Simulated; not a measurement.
# F6PtMn, PBE: a self-consistent calculation at fixed positions

Program: an electronic-structure code (development build), plane waves with its own PAW datasets. The cell is strained, with displaced atoms. It was generated, and needn't be a real material.

## Input

Lengths are in Å, energies in eV and positions fractional. Keys for the starting density, mixing and convergence are left out.

```yaml
crystal:
  lattice:
    - [5.210535, 0.015969, -2.1e-05]
    - [-2.591438, 4.536173, 0.032464]
    - [-0.009239, -2.994514, 4.811623]
  atoms:
    - { symbol: F, position: [0.249834, 0.881042, 0.723152] }
    - { symbol: F, position: [0.875293, 0.133425, 0.759028] }
    - { symbol: F, position: [0.662626, 0.608495, 0.795183] }
    - { symbol: F, position: [0.760406, 0.121069, 0.239889] }
    - { symbol: F, position: [0.117624, 0.85918, 0.246721] }
    - { symbol: F, position: [0.324652, 0.450749, 0.216528] }
    - { symbol: Pt, position: [0.980576, 0.031589, 0.007981] }
    - { symbol: Mn, position: [0.499254, 0.997943, 0.472219] }
kpoints:
  mp_grid: { grid: [4, 5, 4], shift: [0.5, 0.0, 0.0] }
magnetization:
  spin_polarized: false
scf:
  occupations: { method: fermi_dirac }
  lower_state_search: "off"
hamiltonian:
  pseudopotentials: { kind: paw }
  xc: pbe
basis:
  ecutwfc: 420
```

## Result

- Free energy: -21264.2572 eV per cell, -2658.0322 eV per atom (its zero depends on the PAW datasets)
- Energy extrapolated to zero smearing: -21264.1087 eV per cell
- Valence electrons: 75
- k-points at the start of the run: 40
- Spin: not polarised

Electrons near each atom are the smooth valence density's integral over a sphere (radii in Å: F 0.96, Pt 1.40, Mn 1.40). The spheres may overlap, only waves up to 11 Å⁻¹ are summed, and the values aren't ionic charges.

| Atom | Electrons |
|---|---|
| F 1 | 6.63 |
| F 2 | 6.74 |
| F 3 | 6.86 |
| F 4 | 6.82 |
| F 5 | 6.65 |
| F 6 | 6.83 |
| Pt 7 | 18.29 |
| Mn 8 | 14.27 |

Long-wave Fourier components of the smooth valence density, as its integral over the cell times exp(-iG·r), in electrons:

| h k l | d, Å | Re | Im |
|---|---|---|---|
| 0 0 1 | 4.833 | 4.84 | -3.02 |
| 1 0 0 | 4.335 | 4.73 | 1.42 |
| 0 1 -1 | 4.318 | 3.34 | -1.92 |
| 1 -1 0 | 4.314 | 2.12 | 6.84 |
| 0 1 0 | 3.875 | 30.2 | -0.17 |
| 1 0 -1 | 3.831 | 29.2 | 3.06 |
| 1 -1 1 | 3.816 | 29.4 | 7.97 |
| 1 0 1 | 2.841 | 13.1 | 3.34 |
| 1 -1 -1 | 2.835 | 19.0 | 2.22 |
| 0 1 -2 | 2.814 | 14.2 | -3.87 |
| 1 1 -1 | 2.626 | 1.06 | 0.48 |
| 1 -2 1 | 2.612 | 9.78 | 4.89 |
| 2 -1 0 | 2.605 | 3.36 | 4.39 |
| 0 1 1 | 2.461 | -6.27 | -3.18 |

This state isn't known to be the ground state.
